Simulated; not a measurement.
# Li2Be2B2O6, PBE: a self-consistent calculation at fixed positions

Program: an electronic-structure code (development build), plane waves with its own PAW datasets. The cell is strained, with displaced atoms. It was generated, and needn't be a real material.

## Input

Lengths are in Å, energies in eV and positions fractional. Keys for the starting density, mixing and convergence are left out.

```yaml
crystal:
  lattice:
    - [4.740677, -0.108265, -0.029717]
    - [2.230735, 4.016077, 0.10563]
    - [1.795872, 1.596671, 5.562845]
  atoms:
    - { symbol: Li, position: [0.736316, 0.145941, 0.164769] }
    - { symbol: Li, position: [0.257995, 0.859613, 0.838161] }
    - { symbol: Be, position: [0.363998, 0.740821, 0.338402] }
    - { symbol: Be, position: [0.639105, 0.259959, 0.654106] }
    - { symbol: B, position: [0.074672, 0.401468, 0.28117] }
    - { symbol: B, position: [0.928085, 0.589344, 0.723942] }
    - { symbol: O, position: [0.123341, 0.674777, 0.212121] }
    - { symbol: O, position: [0.8529, 0.298173, 0.79742] }
    - { symbol: O, position: [0.316908, 0.094177, 0.264838] }
    - { symbol: O, position: [0.667044, 0.922168, 0.733879] }
    - { symbol: O, position: [0.258119, 0.59726, 0.649783] }
    - { symbol: O, position: [0.740696, 0.437466, 0.346057] }
kpoints:
  mp_grid: { grid: [4, 5, 3], shift: [0.0, 0.5, 0.0] }
magnetization:
  spin_polarized: false
scf:
  occupations: { method: fermi_dirac }
  lower_state_search: "off"
hamiltonian:
  pseudopotentials: { kind: paw }
  xc: pbe
basis:
  ecutwfc: 420
```

## Result

- Free energy: -4325.0134 eV per cell, -360.4178 eV per atom (its zero depends on the PAW datasets)
- Energy extrapolated to zero smearing: -4325.0134 eV per cell
- Valence electrons: 52
- k-points at the start of the run: 31
- Spin: not polarised

Electrons near each atom are the smooth valence density's integral over a sphere (radii in Å: Li 1.40, Be 1.31, B 1.15, O 0.95). The spheres may overlap, only waves up to 11 Å⁻¹ are summed, and the values aren't ionic charges.

| Atom | Electrons |
|---|---|
| Li 1 | 3.25 |
| Li 2 | 3.38 |
| Be 3 | 4.71 |
| Be 4 | 5.14 |
| B 5 | 5.59 |
| B 6 | 4.34 |
| O 7 | 6.03 |
| O 8 | 5.91 |
| O 9 | 6.02 |
| O 10 | 5.96 |
| O 11 | 5.85 |
| O 12 | 5.91 |

Long-wave Fourier components of the smooth valence density, as its integral over the cell times exp(-iG·r), in electrons:

| h k l | d, Å | Re | Im |
|---|---|---|---|
| 0 0 1 | 5.524 | -4.26 | -0.24 |
| 1 0 0 | 4.165 | 3.10 | 0.26 |
| 0 1 0 | 3.868 | -3.98 | 0.06 |
| 1 1 1 | 3.841 | -2.13 | 2.24 |
| 0 1 1 | 3.763 | 1.83 | 0.72 |
| 1 1 0 | 3.657 | 2.48 | 0.10 |
| 1 0 1 | 3.543 | -4.27 | -0.55 |
| 1 0 -1 | 3.144 | 8.20 | 1.26 |
| 1 1 2 | 2.813 | 17.5 | -0.34 |
| 0 1 -1 | 2.788 | 7.17 | -2.14 |
| 0 0 2 | 2.762 | -22.7 | 0.38 |
| 0 1 2 | 2.673 | 4.39 | 0.01 |
| 1 1 -1 | 2.606 | 2.03 | -1.58 |
| 1 0 2 | 2.445 | -7.27 | 0.06 |

This state isn't known to be the ground state.
